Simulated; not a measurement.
# AlP, PBE with spin-orbit coupling: a self-consistent calculation at fixed positions

Program: an electronic-structure code (development build), plane waves with its own PAW datasets. The cell is a known structure type with other elements put in, at an estimated volume, with no exact symmetry. It was generated, and needn't be a real material.

## Input

Lengths are in Å, energies in eV and positions fractional. Keys for the starting density, mixing and convergence are left out.

```yaml
crystal:
  lattice:
    - [-0.00602766, 2.73986615, 2.72987479]
    - [2.73564458, -0.00104356, 2.72489069]
    - [2.73452648, 2.73376295, 7.454e-05]
  atoms:
    - { symbol: Al, position: [0.004025, 0.999388, 0.001981] }
    - { symbol: P, position: [0.288037, 0.221625, 0.238534] }
kpoints:
  mp_grid: { grid: [6, 6, 6], shift: [0.5, 0.5, 0.0] }
magnetization:
  noncollinear: true
  spin_orbit: true
scf:
  occupations: { method: fermi_dirac }
hamiltonian:
  pseudopotentials: { kind: paw_fr }
  xc: pbe
basis:
  ecutwfc: 420
```

## Result

- Free energy: -1294.3645 eV per cell, -647.1823 eV per atom (its zero depends on the PAW datasets)
- Energy extrapolated to zero smearing: -1294.3645 eV per cell
- Valence electrons: 8
- k-points at the start of the run: 108
- Spin: spinor wavefunctions, with every site's spin moment under 0.01 μB

Electrons near each atom are the smooth valence density's integral over a sphere (radii in Å: Al 1.40, P 1.39). The spheres may overlap, only waves up to 11 Å⁻¹ are summed, and the values aren't ionic charges.

| Atom | Electrons |
|---|---|
| Al 1 | 2.33 |
| P 2 | 4.77 |

Long-wave Fourier components of the smooth valence density, as its integral over the cell times exp(-iG·r), in electrons:

| h k l | d, Å | Re | Im |
|---|---|---|---|
| 1 0 0 | 3.164 | 0.10 | -2.07 |
| 0 1 0 | 3.156 | 0.96 | -2.04 |
| 1 1 1 | 3.155 | 0.57 | 2.07 |
| 0 0 1 | 3.154 | 0.74 | -2.08 |
| 0 1 1 | 2.738 | -1.10 | -0.37 |
| 1 0 1 | 2.737 | -1.13 | 0.23 |
| 1 1 0 | 2.727 | -1.14 | 0.08 |
| 1 -1 0 | 1.938 | 0.07 | -0.07 |
| 1 0 -1 | 1.934 | 0.06 | -0.05 |
| 2 1 1 | 1.934 | 0.04 | -0.03 |
| 1 1 2 | 1.933 | 0.09 | 0.02 |
| 1 2 1 | 1.931 | 0.10 | 0.04 |
| 0 1 -1 | 1.930 | 0.12 | 0.02 |
| 1 -1 -1 | 1.653 | -0.25 | -0.12 |

This state isn't known to be the ground state.
